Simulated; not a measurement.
# Sc6Ru2C8, a composed functional: a self-consistent calculation at fixed positions

Program: an electronic-structure code (development build), plane waves with its own PAW datasets. The cell is disordered. It was generated, and needn't be a real material.

## Input

Lengths are in Å, energies in eV and positions fractional. Keys for the starting density, mixing and convergence are left out.

```yaml
crystal:
  lattice:
    - [5.883829, -0.595442, -0.278718]
    - [-0.090609, 5.726929, 0.19158]
    - [-0.767401, 0.649456, 5.944647]
  atoms:
    - { symbol: Sc, position: [0.667841, 0.770608, 0.646968] }
    - { symbol: Sc, position: [0.324664, 0.490316, 0.867622] }
    - { symbol: Sc, position: [0.066602, 0.775913, 0.450823] }
    - { symbol: Sc, position: [0.369433, 0.996376, 0.029127] }
    - { symbol: Sc, position: [0.870374, 0.348329, 0.661749] }
    - { symbol: Sc, position: [0.405878, 0.160973, 0.5616] }
    - { symbol: Ru, position: [0.39035, 0.578436, 0.303929] }
    - { symbol: Ru, position: [0.731299, 0.68709, 0.100742] }
    - { symbol: C, position: [0.078589, 0.037056, 0.700587] }
    - { symbol: C, position: [0.089954, 0.704709, 0.102468] }
    - { symbol: C, position: [0.142159, 0.126678, 0.240612] }
    - { symbol: C, position: [0.982846, 0.01024, 0.953234] }
    - { symbol: C, position: [0.822908, 0.022053, 0.226586] }
    - { symbol: C, position: [0.054076, 0.75065, 0.820422] }
    - { symbol: C, position: [0.633337, 0.320709, 0.080981] }
    - { symbol: C, position: [0.725062, 0.115191, 0.9475] }
kpoints:
  mp_grid: { grid: [3, 3, 3], shift: [0.0, 0.0, 0.0] }
magnetization:
  spin_polarized: false
scf:
  occupations: { method: fermi_dirac }
  lower_state_search: "off"
hamiltonian:
  pseudopotentials: { kind: paw }
  xc: { exchange: r2scan, correlation: pbesol }
basis:
  ecutwfc: 500
```

## Result

- Free energy: -26666.9945 eV per cell, -1666.6872 eV per atom (its zero depends on the PAW datasets)
- Energy extrapolated to zero smearing: -26666.8559 eV per cell
- Valence electrons: 130
- k-points at the start of the run: 14
- Spin: not polarised

Electrons near each atom are the smooth valence density's integral over a sphere (radii in Å: Sc 1.40, Ru 1.40, C 1.06). The spheres may overlap, only waves up to 11 Å⁻¹ are summed, and the values aren't ionic charges.

| Atom | Electrons |
|---|---|
| Sc 1 | 9.84 |
| Sc 2 | 9.89 |
| Sc 3 | 10.18 |
| Sc 4 | 10.15 |
| Sc 5 | 9.79 |
| Sc 6 | 9.87 |
| Ru 7 | 15.36 |
| Ru 8 | 15.59 |
| C 9 | 4.02 |
| C 10 | 3.97 |
| C 11 | 3.60 |
| C 12 | 3.91 |
| C 13 | 3.72 |
| C 14 | 4.05 |
| C 15 | 3.69 |
| C 16 | 4.03 |

Long-wave Fourier components of the smooth valence density, as its integral over the cell times exp(-iG·r), in electrons:

| h k l | d, Å | Re | Im |
|---|---|---|---|
| 0 0 1 | 5.881 | 7.40 | -2.52 |
| 1 0 0 | 5.794 | -6.88 | -2.26 |
| 0 1 0 | 5.647 | -2.63 | 19.2 |
| 1 0 -1 | 4.530 | 0.22 | -1.05 |
| 0 1 1 | 4.351 | 15.1 | 7.89 |
| 1 -1 0 | 4.249 | 14.8 | -4.19 |
| 1 -1 -1 | 3.867 | 2.63 | 9.26 |
| 1 1 0 | 3.866 | 3.28 | 3.16 |
| 0 1 -1 | 3.842 | -11.0 | -0.60 |
| 1 0 1 | 3.816 | -7.82 | 12.1 |
| 1 1 -1 | 3.274 | -3.71 | 5.46 |
| 1 1 1 | 3.189 | -0.31 | -9.74 |
| 1 -1 1 | 3.135 | 3.66 | -5.68 |
| 0 0 2 | 2.940 | 3.30 | -13.6 |

This state isn't known to be the ground state.
